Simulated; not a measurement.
# C, a composed functional: a self-consistent calculation at fixed positions

Program: an electronic-structure code (development build), plane waves with its own PAW datasets. The system is an isolated atom, molecule or cluster in a periodic box.

## Input

Lengths are in Å, energies in eV and positions fractional. Keys for the starting density, mixing and convergence are left out.

```yaml
crystal:
  lattice:
    - [9.570147, 0.0, 0.0]
    - [0.0, 10.005605, 0.0]
    - [0.0, 0.0, 9.67023]
  atoms:
    - { symbol: C, position: [0.5, 0.5, 0.5], spin: 1.4 }
  symmetry: { detect: false, time_reversal: true }
kpoints:
  mp_grid: { grid: [1, 1, 1], shift: [0, 0, 0] }
magnetization:
  spin_polarized: true
scf:
  occupations: { method: gaussian, width: 0.0106 }
hamiltonian:
  pseudopotentials: { kind: paw }
  xc: { exchange: pbesol, correlation: pbesol, exx: { coeff: 0.29 } }
basis:
  ecutwfc: 420
```

## Result

- Free energy: -240.2571 eV per cell, -240.2571 eV per atom (its zero depends on the PAW datasets)
- Valence electrons: 4
- k-points at the start of the run: 1
- Spin: collinear
- Total spin moment of the cell: about 2.0 μB

Electrons near each atom are the smooth valence density's integral over a sphere (radii in Å: C 1.06). The spheres may overlap, only waves up to 11 Å⁻¹ are summed, and the values aren't ionic charges. The spin moments are the program's own, from other spheres that don't overlap.

| Atom | Electrons | Spin moment, μB |
|---|---|---|
| C 1 | 2.89 | 2.00 |

Long-wave Fourier components of the smooth valence density, as its integral over the cell times exp(-iG·r), in electrons:

| h k l | d, Å | Re | Im |
|---|---|---|---|
| 0 1 0 | 10.006 | -3.76 | 0.00 |
| 0 0 1 | 9.670 | -3.71 | 0.00 |
| 1 0 0 | 9.570 | -3.76 | 0.00 |
| 0 1 1 | 6.953 | 3.49 | 0.00 |
| 0 1 -1 | 6.953 | 3.49 | 0.00 |
| 1 1 0 | 6.916 | 3.47 | 0.00 |
| 1 -1 0 | 6.916 | 3.61 | 0.00 |
| 1 0 1 | 6.802 | 3.50 | 0.00 |
| 1 0 -1 | 6.802 | 3.50 | 0.00 |
| 1 1 1 | 5.625 | -3.23 | 0.00 |
| 1 1 -1 | 5.625 | -3.23 | 0.00 |
| 1 -1 1 | 5.625 | -3.36 | 0.00 |
| 1 -1 -1 | 5.625 | -3.36 | 0.00 |
| 0 2 0 | 5.003 | 3.14 | 0.00 |

This state isn't known to be the ground state.
